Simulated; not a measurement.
# Y4O8Cu4, PBE +U: a self-consistent calculation at fixed positions

Program: an electronic-structure code (development build), plane waves with its own PAW datasets. The cell matches entry 1531596 of the Crystallography Open Database, at 1.044 times its volume per atom.

## Input

Lengths are in Å, energies in eV and positions fractional. Keys for the starting density, mixing and convergence are left out.

```yaml
crystal:
  lattice:
    - [3.59041969, 0.0, 11.56965997]
    - [-1.79520984, 3.10939051, 0.0]
    - [3.59041969, 0.0, -11.56965997]
  atoms:
    - { symbol: "Y", position: [0.0, 0.0, 0.0] }
    - { symbol: "Y", position: [0.5, 0.0, 0.5] }
    - { symbol: "Y", position: [0.25, 0.0, 0.75] }
    - { symbol: "Y", position: [0.75, 0.0, 0.25] }
    - { symbol: O, position: [0.2119, 0.6667, 0.1214] }
    - { symbol: O, position: [0.7119, 0.6667, 0.6214] }
    - { symbol: O, position: [0.12855, 0.3333, 0.53805] }
    - { symbol: O, position: [0.62855, 0.3333, 0.03805] }
    - { symbol: O, position: [0.3714, 0.6667, 0.9619] }
    - { symbol: O, position: [0.8714, 0.6667, 0.4619] }
    - { symbol: O, position: [0.2881, 0.3334, 0.3786] }
    - { symbol: O, position: [0.7881, 0.3334, 0.8786] }
    - { symbol: Cu, position: [0.29165, 0.6667, 0.04165] }
    - { symbol: Cu, position: [0.79165, 0.6667, 0.54165] }
    - { symbol: Cu, position: [0.2083, 0.3333, 0.4583] }
    - { symbol: Cu, position: [0.7083, 0.3333, 0.9583] }
kpoints:
  mp_grid: { grid: [3, 6, 3], shift: [0.5, 0.0, 0.5] }
magnetization:
  spin_polarized: true
scf:
  occupations: { method: fermi_dirac }
hamiltonian:
  pseudopotentials: { kind: paw }
  xc: pbe
  hubbard:
    projectors: all-electron-ortho-atomic
    sites: [{ species: Cu, l: d, u_eff: 1.31 }]
basis:
  ecutwfc: 420
```

## Result

- Free energy: -46452.4125 eV per cell, -2903.2758 eV per atom (its zero depends on the PAW datasets)
- Energy extrapolated to zero smearing: -46452.4125 eV per cell
- Valence electrons: 168
- k-points at the start of the run: 28
- Spin: collinear, with every site's spin moment under 0.01 μB

Electrons near each atom are the smooth valence density's integral over a sphere (radii in Å: Y 1.40, O 0.95, Cu 1.40). The spheres may overlap, only waves up to 11 Å⁻¹ are summed, and the values aren't ionic charges.

| Atom | Electrons |
|---|---|
| Y 1 | 8.89 |
| Y 2 | 8.89 |
| Y 3 | 8.89 |
| Y 4 | 8.89 |
| O 5 | 5.71 |
| O 6 | 5.71 |
| O 7 | 5.71 |
| O 8 | 5.71 |
| O 9 | 5.71 |
| O 10 | 5.71 |
| O 11 | 5.71 |
| O 12 | 5.71 |
| Cu 13 | 18.93 |
| Cu 14 | 18.93 |
| Cu 15 | 18.93 |
| Cu 16 | 18.93 |

Long-wave Fourier components of the smooth valence density, as its integral over the cell times exp(-iG·r), in electrons:

| h k l | d, Å | Re | Im |
|---|---|---|---|
| 2 0 -2 | 5.785 | -16.7 | 0.00 |
| 1 0 1 | 3.109 | -26.3 | -0.01 |
| 1 -1 1 | 3.109 | -26.3 | -0.02 |
| 0 1 0 | 3.109 | -26.3 | 0.00 |
| 0 0 2 | 3.003 | 67.2 | 0.02 |
| 2 0 0 | 3.003 | -67.2 | -0.02 |
| 0 1 -2 | 3.003 | -67.2 | 0.02 |
| 2 -1 0 | 3.003 | 67.2 | 0.02 |
| 1 1 -1 | 3.003 | 67.2 | 0.00 |
| 1 -1 -1 | 3.003 | -67.2 | -0.01 |
| 4 0 -4 | 2.892 | 55.1 | 0.00 |
| 1 0 -3 | 2.739 | 39.6 | 0.00 |
| 3 0 -1 | 2.739 | 39.6 | 0.01 |
| 1 1 -3 | 2.739 | 39.6 | -0.01 |

This state isn't known to be the ground state.
